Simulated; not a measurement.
# Sb4Lu2, a composed functional: a self-consistent calculation at fixed positions

Program: an electronic-structure code (development build), plane waves with its own PAW datasets. The cell is a known structure type with other elements put in, then strained and with its atoms displaced. It was generated, and needn't be a real material.

## Input

Lengths are in Å, energies in eV and positions fractional. Keys for the starting density, mixing and convergence are left out.

```yaml
crystal:
  lattice:
    - [-0.040237, 3.677223, -0.04828]
    - [5.293467, -1.895329, -0.11862]
    - [-0.791587, 1.944936, -7.523679]
  atoms:
    - { symbol: Sb, position: [0.175868, 0.258166, 0.955246] }
    - { symbol: Sb, position: [0.846609, 0.732166, 0.040235] }
    - { symbol: Lu, position: [0.857637, 0.397246, 0.687895] }
    - { symbol: Lu, position: [0.160378, 0.607298, 0.310421] }
    - { symbol: Sb, position: [0.602436, 0.808511, 0.610109] }
    - { symbol: Sb, position: [0.386356, 0.194859, 0.396584] }
kpoints:
  mp_grid: { grid: [5, 4, 3], shift: [0.5, 0.0, 0.5] }
magnetization:
  spin_polarized: false
scf:
  occupations: { method: cold, width: 0.1234 }
  lower_state_search: "off"
hamiltonian:
  pseudopotentials: { kind: paw }
  xc: { exchange: { slater: 0.19, b88: 0.81 }, correlation: lda }
basis:
  ecutwfc: 420
```

## Result

- Free energy: -55644.8935 eV per cell, -9274.1489 eV per atom (its zero depends on the PAW datasets)
- Energy extrapolated to zero smearing: -55644.8974 eV per cell
- Valence electrons: 110
- k-points at the start of the run: 31
- Spin: not polarised

Electrons near each atom are the smooth valence density's integral over a sphere (radii in Å: Sb 1.40, Lu 1.40). The spheres may overlap, only waves up to 11 Å⁻¹ are summed, and the values aren't ionic charges.

| Atom | Electrons |
|---|---|
| Sb 1 | 13.26 |
| Sb 2 | 13.27 |
| Lu 3 | 23.17 |
| Lu 4 | 23.14 |
| Sb 5 | 13.30 |
| Sb 6 | 13.30 |

Long-wave Fourier components of the smooth valence density, as its integral over the cell times exp(-iG·r), in electrons:

| h k l | d, Å | Re | Im |
|---|---|---|---|
| 0 0 1 | 7.516 | -12.6 | 0.73 |
| 0 1 0 | 5.260 | -27.6 | 0.32 |
| 0 1 -1 | 4.469 | -12.0 | 0.19 |
| 0 1 1 | 4.165 | 19.8 | 0.47 |
| 0 0 2 | 3.758 | -4.98 | 0.00 |
| 1 -1 1 | 3.439 | 19.1 | -2.37 |
| 1 -1 0 | 3.363 | -13.1 | 0.17 |
| 1 0 1 | 3.362 | -17.3 | 1.12 |
| 1 0 0 | 3.361 | 16.0 | -2.44 |
| 0 1 -2 | 3.172 | 8.91 | -1.38 |
| 0 1 2 | 2.955 | 29.9 | -0.48 |
| 1 -1 2 | 2.934 | 41.0 | -0.96 |
| 1 0 2 | 2.842 | 27.3 | -0.93 |
| 1 0 -1 | 2.840 | 39.2 | -0.51 |

This state isn't known to be the ground state.
